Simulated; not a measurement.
# Hg2In4Li8, PBE: a self-consistent calculation at fixed positions

Program: an electronic-structure code (development build), plane waves with its own PAW datasets. The cell is a known structure type with other elements put in, then strained and with its atoms displaced. It was generated, and needn't be a real material.

## Input

Lengths are in Å, energies in eV and positions fractional. Keys for the starting density, mixing and convergence are left out.

```yaml
crystal:
  lattice:
    - [0.0152, 4.885436, 4.943526]
    - [4.988852, -0.114183, 5.072908]
    - [4.949923, 4.97589, -0.075254]
  atoms:
    - { symbol: Hg, position: [0.993455, 0.004394, 0.006348] }
    - { symbol: Hg, position: [0.253549, 0.246343, 0.248668] }
    - { symbol: In, position: [0.627953, 0.635478, 0.62058] }
    - { symbol: In, position: [0.128292, 0.627928, 0.615546] }
    - { symbol: In, position: [0.629333, 0.629525, 0.125136] }
    - { symbol: In, position: [0.625556, 0.126205, 0.620578] }
    - { symbol: Li, position: [0.384653, 0.390301, 0.39513] }
    - { symbol: Li, position: [0.410478, 0.859752, 0.863124] }
    - { symbol: Li, position: [0.390597, 0.390888, 0.838418] }
    - { symbol: Li, position: [0.865224, 0.411466, 0.85913] }
    - { symbol: Li, position: [0.832084, 0.389573, 0.384409] }
    - { symbol: Li, position: [0.858025, 0.864827, 0.870918] }
    - { symbol: Li, position: [0.382214, 0.840862, 0.38745] }
    - { symbol: Li, position: [0.851421, 0.862829, 0.41806] }
kpoints:
  mp_grid: { grid: [3, 3, 3], shift: [0.5, 0.0, 0.0] }
magnetization:
  spin_polarized: false
scf:
  occupations: { method: fermi_dirac }
  lower_state_search: "off"
hamiltonian:
  pseudopotentials: { kind: paw }
  xc: pbe
basis:
  ecutwfc: 420
```

## Result

- Free energy: -51649.6483 eV per cell, -3689.2606 eV per atom (its zero depends on the PAW datasets)
- Energy extrapolated to zero smearing: -51649.5578 eV per cell
- Valence electrons: 116
- k-points at the start of the run: 14
- Spin: not polarised

Electrons near each atom are the smooth valence density's integral over a sphere (radii in Å: Hg 1.40, In 1.40, Li 1.40). The spheres may overlap, only waves up to 11 Å⁻¹ are summed, and the values aren't ionic charges.

| Atom | Electrons |
|---|---|
| Hg 1 | 18.64 |
| Hg 2 | 18.63 |
| In 3 | 11.70 |
| In 4 | 11.69 |
| In 5 | 11.69 |
| In 6 | 11.68 |
| Li 7 | 3.35 |
| Li 8 | 3.32 |
| Li 9 | 3.23 |
| Li 10 | 3.26 |
| Li 11 | 3.33 |
| Li 12 | 3.30 |
| Li 13 | 3.33 |
| Li 14 | 3.42 |

Long-wave Fourier components of the smooth valence density, as its integral over the cell times exp(-iG·r), in electrons:

| h k l | d, Å | Re | Im |
|---|---|---|---|
| 0 1 0 | 5.879 | 1.34 | 0.24 |
| 0 0 1 | 5.818 | -0.62 | -1.71 |
| 1 1 1 | 5.704 | 0.37 | -0.46 |
| 1 0 0 | 5.681 | -0.19 | 0.86 |
| 1 1 0 | 5.043 | -0.92 | 0.20 |
| 1 0 1 | 4.985 | 0.45 | 0.23 |
| 0 1 1 | 4.962 | 0.23 | -1.63 |
| 0 1 -1 | 3.619 | 29.0 | -0.41 |
| 1 2 1 | 3.556 | 28.7 | 0.25 |
| 1 -1 0 | 3.524 | 28.4 | 0.90 |
| 1 0 -1 | 3.518 | 28.5 | 1.01 |
| 1 1 2 | 3.509 | 28.4 | 1.88 |
| 2 1 1 | 3.475 | 28.2 | 0.09 |
| 1 2 0 | 3.078 | 23.8 | 21.7 |

This state isn't known to be the ground state.
